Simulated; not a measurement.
# Ho2B4C4, r2SCAN: a self-consistent calculation at fixed positions

Program: an electronic-structure code (development build), plane waves with its own PAW datasets. The cell is strained, with displaced atoms. It was generated, and needn't be a real material.

## Input

Lengths are in Å, energies in eV and positions fractional. Keys for the starting density, mixing and convergence are left out.

```yaml
crystal:
  lattice:
    - [5.41719, -0.047534, 0.002302]
    - [-0.047534, 5.508827, -0.024339]
    - [0.001524, -0.016113, 3.544861]
  atoms:
    - { symbol: Ho, position: [0.986541, 0.994133, 0.999697] }
    - { symbol: Ho, position: [0.487928, 0.493891, 0.976217] }
    - { symbol: B, position: [0.370159, 0.868694, 0.508183] }
    - { symbol: B, position: [0.135625, 0.358138, 0.513784] }
    - { symbol: B, position: [0.647237, 0.142938, 0.508165] }
    - { symbol: B, position: [0.862616, 0.638465, 0.486641] }
    - { symbol: C, position: [0.157067, 0.662212, 0.491702] }
    - { symbol: C, position: [0.338938, 0.161254, 0.512427] }
    - { symbol: C, position: [0.835643, 0.339394, 0.492313] }
    - { symbol: C, position: [0.645951, 0.830799, 0.505356] }
kpoints:
  mp_grid: { grid: [4, 3, 5], shift: [0.5, 0.5, 0.5] }
magnetization:
  spin_polarized: false
scf:
  occupations: { method: fermi_dirac, width: 0.0499 }
  lower_state_search: standard
hamiltonian:
  pseudopotentials: { kind: paw }
  xc: r2scan
basis:
  ecutwfc: 500
```

## Result

- Free energy: -24293.2175 eV per cell, -2429.3218 eV per atom (its zero depends on the PAW datasets)
- Energy extrapolated to zero smearing: -24293.0725 eV per cell
- Valence electrons: 70
- k-points at the start of the run: 30
- Spin: not polarised

Electrons near each atom are the smooth valence density's integral over a sphere (radii in Å: Ho 1.40, B 1.15, C 1.06). The spheres may overlap, only waves up to 11 Å⁻¹ are summed, and the values aren't ionic charges.

| Atom | Electrons |
|---|---|
| Ho 1 | 18.99 |
| Ho 2 | 19.00 |
| B 3 | 3.76 |
| B 4 | 3.60 |
| B 5 | 3.66 |
| B 6 | 3.60 |
| C 7 | 4.19 |
| C 8 | 4.22 |
| C 9 | 4.31 |
| C 10 | 4.26 |

Long-wave Fourier components of the smooth valence density, as its integral over the cell times exp(-iG·r), in electrons:

| h k l | d, Å | Re | Im |
|---|---|---|---|
| 0 1 0 | 5.508 | -0.08 | -0.07 |
| 1 0 0 | 5.417 | -0.22 | 0.23 |
| 1 -1 0 | 3.896 | 24.9 | 1.30 |
| 1 1 0 | 3.829 | 24.7 | 3.19 |
| 0 0 1 | 3.545 | 12.0 | 2.51 |
| 0 1 -1 | 2.993 | -0.17 | 1.64 |
| 0 1 1 | 2.969 | 0.57 | -1.63 |
| 1 0 1 | 2.967 | 0.73 | -2.28 |
| 1 0 -1 | 2.965 | -0.11 | 2.44 |
| 0 2 0 | 2.754 | 20.3 | 1.85 |
| 2 0 0 | 2.708 | 20.5 | 3.82 |
| 1 -1 1 | 2.631 | 28.5 | 3.13 |
| 1 -1 -1 | 2.613 | 28.7 | -0.98 |
| 1 1 -1 | 2.609 | 28.4 | 1.68 |

This state isn't known to be the ground state.
